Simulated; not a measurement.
# SiNi, PBE0: a self-consistent calculation at fixed positions

Program: an electronic-structure code (development build), plane waves with its own PAW datasets. The cell is a known structure type with other elements put in, then strained and with its atoms displaced. It was generated, and needn't be a real material.

## Input

Lengths are in Å, energies in eV and positions fractional. Keys for the starting density, mixing and convergence are left out.

```yaml
crystal:
  lattice:
    - [2.891111, 0.034137, -0.060083]
    - [0.034137, 2.930009, 0.077368]
    - [-0.060083, 0.077368, 2.927401]
  atoms:
    - { symbol: Si, position: [0.911011, 0.909318, 0.967224] }
    - { symbol: Ni, position: [0.443449, 0.504006, 0.476299], spin: 2.0 }
kpoints:
  mp_grid: { grid: [4, 4, 4], shift: [0, 0, 0] }
magnetization:
  spin_polarized: true
scf:
  occupations: { method: fermi_dirac }
hamiltonian:
  pseudopotentials: { kind: paw }
  xc: pbe0
basis:
  ecutwfc: 420
```

## Result

The hybrid ran on the mesh above. Its free energy and density were then corrected to a 6×6×6 mesh, by adding the change that a PBE run showed between the two meshes.

- Free energy: -6474.6255 eV per cell, -3237.3128 eV per atom (its zero depends on the PAW datasets)
- Valence electrons: 22
- k-points at the start of the run: 36
- Spin: collinear
- Total spin moment of the cell: about 0.0 μB

Electrons near each atom are the smooth valence density's integral over a sphere (radii in Å: Si 1.40, Ni 1.38). The spheres may overlap, only waves up to 11 Å⁻¹ are summed, and the values aren't ionic charges. The spin moments are the program's own, from other spheres that don't overlap.

| Atom | Electrons | Spin moment, μB |
|---|---|---|
| Si 1 | 3.48 | 0.01 |
| Ni 2 | 17.99 | 0.02 |

Long-wave Fourier components of the smooth valence density, as its integral over the cell times exp(-iG·r), in electrons:

| h k l | d, Å | Re | Im |
|---|---|---|---|
| 0 1 0 | 2.926 | -12.7 | 0.93 |
| 0 0 1 | 2.922 | -12.4 | -1.81 |
| 1 0 0 | 2.889 | -11.8 | -4.17 |
| 0 1 1 | 2.126 | 11.0 | 1.42 |
| 1 0 -1 | 2.099 | 10.8 | 2.26 |
| 1 1 0 | 2.082 | 10.3 | 3.55 |
| 1 -1 0 | 2.030 | 9.89 | 3.96 |
| 0 1 -1 | 2.015 | 10.4 | -1.85 |
| 1 0 1 | 2.012 | 9.22 | 5.09 |
| 1 -1 -1 | 1.722 | -9.06 | -2.08 |
| 1 1 1 | 1.702 | -8.06 | -4.33 |
| 1 1 -1 | 1.690 | -8.94 | -1.74 |
| 1 -1 1 | 1.618 | -7.62 | -4.38 |
| 0 2 0 | 1.463 | 7.51 | -0.52 |

This state isn't known to be the ground state.
